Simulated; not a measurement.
# Sr2PdO3, PBE: a self-consistent calculation at fixed positions

Program: an electronic-structure code (development build), plane waves with its own PAW datasets. The cell is a known structure type with other elements put in, then strained and with its atoms displaced. It was generated, and needn't be a real material.

## Input

Lengths are in Å, energies in eV and positions fractional. Keys for the starting density, mixing and convergence are left out.

```yaml
crystal:
  lattice:
    - [-0.001882, -0.010001, 3.43632]
    - [-0.006201, -3.829594, 0.011226]
    - [6.206219, 1.929853, -1.727198]
  atoms:
    - { symbol: Sr, position: [0.355382, 0.859854, 0.704687] }
    - { symbol: Sr, position: [0.630683, 0.148661, 0.294798] }
    - { symbol: Pd, position: [0.995101, 0.510018, 0.995732] }
    - { symbol: O, position: [0.17288, 0.688024, 0.314854] }
    - { symbol: O, position: [0.866699, 0.332601, 0.68517] }
    - { symbol: O, position: [0.993155, 0.00914, 0.005426] }
kpoints:
  mp_grid: { grid: [5, 5, 3], shift: [0.5, 0.0, 0.0] }
magnetization:
  spin_polarized: false
scf:
  occupations: { method: fermi_dirac }
  lower_state_search: "off"
hamiltonian:
  pseudopotentials: { kind: paw }
  xc: pbe
basis:
  ecutwfc: 420
```

## Result

- Free energy: -15767.7135 eV per cell, -2627.9522 eV per atom (its zero depends on the PAW datasets)
- Energy extrapolated to zero smearing: -15767.7093 eV per cell
- Valence electrons: 56
- k-points at the start of the run: 38
- Spin: not polarised

Electrons near each atom are the smooth valence density's integral over a sphere (radii in Å: Sr 1.40, Pd 1.40, O 0.95). The spheres may overlap, only waves up to 11 Å⁻¹ are summed, and the values aren't ionic charges.

| Atom | Electrons |
|---|---|
| Sr 1 | 8.23 |
| Sr 2 | 8.25 |
| Pd 3 | 18.14 |
| O 4 | 5.70 |
| O 5 | 5.72 |
| O 6 | 5.83 |

Long-wave Fourier components of the smooth valence density, as the integral over the cell of the density times exp(-iG·r), in electrons:

| h k l | d, Å | Re | Im |
|---|---|---|---|
| 0 0 1 | 6.202 | 12.7 | 0.21 |
| 0 1 -1 | 3.663 | -7.98 | 1.31 |
| 0 1 0 | 3.656 | -5.49 | 0.63 |
| 1 0 -1 | 3.312 | 16.3 | -0.45 |
| 1 0 0 | 3.311 | 15.7 | -0.40 |
| 0 0 2 | 3.101 | 1.83 | 0.32 |
| 0 1 -2 | 2.814 | -6.45 | 1.05 |
| 0 1 1 | 2.805 | -6.03 | -0.37 |
| 1 0 -2 | 2.644 | 13.8 | 1.55 |
| 1 0 1 | 2.641 | 13.5 | 1.97 |
| 1 1 -1 | 2.565 | -21.4 | 2.07 |
| 1 -1 0 | 2.550 | -21.3 | -0.58 |
| 1 1 -2 | 2.373 | -0.81 | 0.60 |
| 1 1 0 | 2.368 | -0.51 | -0.43 |

This state isn't known to be the ground state.
